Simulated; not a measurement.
# Cs2Be4Ag6, r2SCAN: a self-consistent calculation at fixed positions

Program: an electronic-structure code (development build), plane waves with its own PAW datasets. The cell is a known structure type with other elements put in, at an estimated volume. It was generated, and needn't be a real material.

## Input

Lengths are in Å, energies in eV and positions fractional. Keys for the starting density, mixing and convergence are left out.

```yaml
crystal:
  lattice:
    - [0.0, 4.065685, 0.0]
    - [7.602595, -2.032842, 0.0]
    - [3.298393, 0.0, -7.770515]
  atoms:
    - { symbol: Cs, position: [0.1356, 0.2712, 0.9572] }
    - { symbol: Cs, position: [0.8644, 0.7288, 0.0428] }
    - { symbol: Be, position: [0.1924, 0.3848, 0.3167] }
    - { symbol: Be, position: [0.8076, 0.6152, 0.6833] }
    - { symbol: Ag, position: [0.5954, 0.1908, 0.3527] }
    - { symbol: Ag, position: [0.4046, 0.8092, 0.6473] }
    - { symbol: Ag, position: [0.6886, 0.3772, 0.5752] }
    - { symbol: Ag, position: [0.3114, 0.6228, 0.4248] }
    - { symbol: Ag, position: [0.0564, 0.1128, 0.6028] }
    - { symbol: Ag, position: [0.9436, 0.8872, 0.3972] }
    - { symbol: Be, position: [0.5215, 0.043, 0.7658] }
    - { symbol: Be, position: [0.4785, 0.957, 0.2342] }
kpoints:
  mp_grid: { grid: [5, 3, 3], shift: [0.5, 0.0, 0.0] }
magnetization:
  spin_polarized: false
scf:
  occupations: { method: fermi_dirac }
  lower_state_search: "off"
hamiltonian:
  pseudopotentials: { kind: paw }
  xc: r2scan
basis:
  ecutwfc: 500
```

## Result

- Free energy: -57362.3924 eV per cell, -4780.1994 eV per atom (its zero depends on the PAW datasets)
- Energy extrapolated to zero smearing: -57362.3000 eV per cell
- Valence electrons: 140
- k-points at the start of the run: 23
- Spin: not polarised

Electrons near each atom are the smooth valence density's integral over a sphere (radii in Å: Cs 1.40, Be 1.31, Ag 1.40). The spheres may overlap, only waves up to 11 Å⁻¹ are summed, and the values aren't ionic charges.

| Atom | Electrons |
|---|---|
| Cs 1 | 6.73 |
| Cs 2 | 6.73 |
| Be 3 | 1.71 |
| Be 4 | 1.71 |
| Ag 5 | 18.22 |
| Ag 6 | 18.22 |
| Ag 7 | 18.24 |
| Ag 8 | 18.24 |
| Ag 9 | 18.24 |
| Ag 10 | 18.24 |
| Be 11 | 1.79 |
| Be 12 | 1.79 |

Long-wave Fourier components of the smooth valence density, as its integral over the cell times exp(-iG·r), in electrons:

| h k l | d, Å | Re | Im |
|---|---|---|---|
| 0 0 1 | 7.771 | -68.0 | 0.00 |
| 0 1 0 | 6.998 | 13.0 | 0.00 |
| 0 1 1 | 6.651 | -5.52 | 0.00 |
| 0 1 -1 | 4.413 | -6.99 | 0.00 |
| 0 1 2 | 4.155 | -14.4 | 0.00 |
| 1 0 0 | 3.904 | -3.01 | 0.00 |
| 1 -1 0 | 3.904 | -3.01 | 0.00 |
| 0 0 2 | 3.885 | 21.5 | 0.00 |
| 0 2 1 | 3.793 | -9.36 | 0.00 |
| 1 0 1 | 3.652 | 14.1 | 0.00 |
| 1 -1 -1 | 3.652 | 14.1 | 0.00 |
| 0 2 0 | 3.499 | -21.6 | 0.00 |
| 1 0 -1 | 3.345 | -0.14 | 0.00 |
| 1 -1 1 | 3.345 | -0.14 | 0.00 |

This state isn't known to be the ground state.
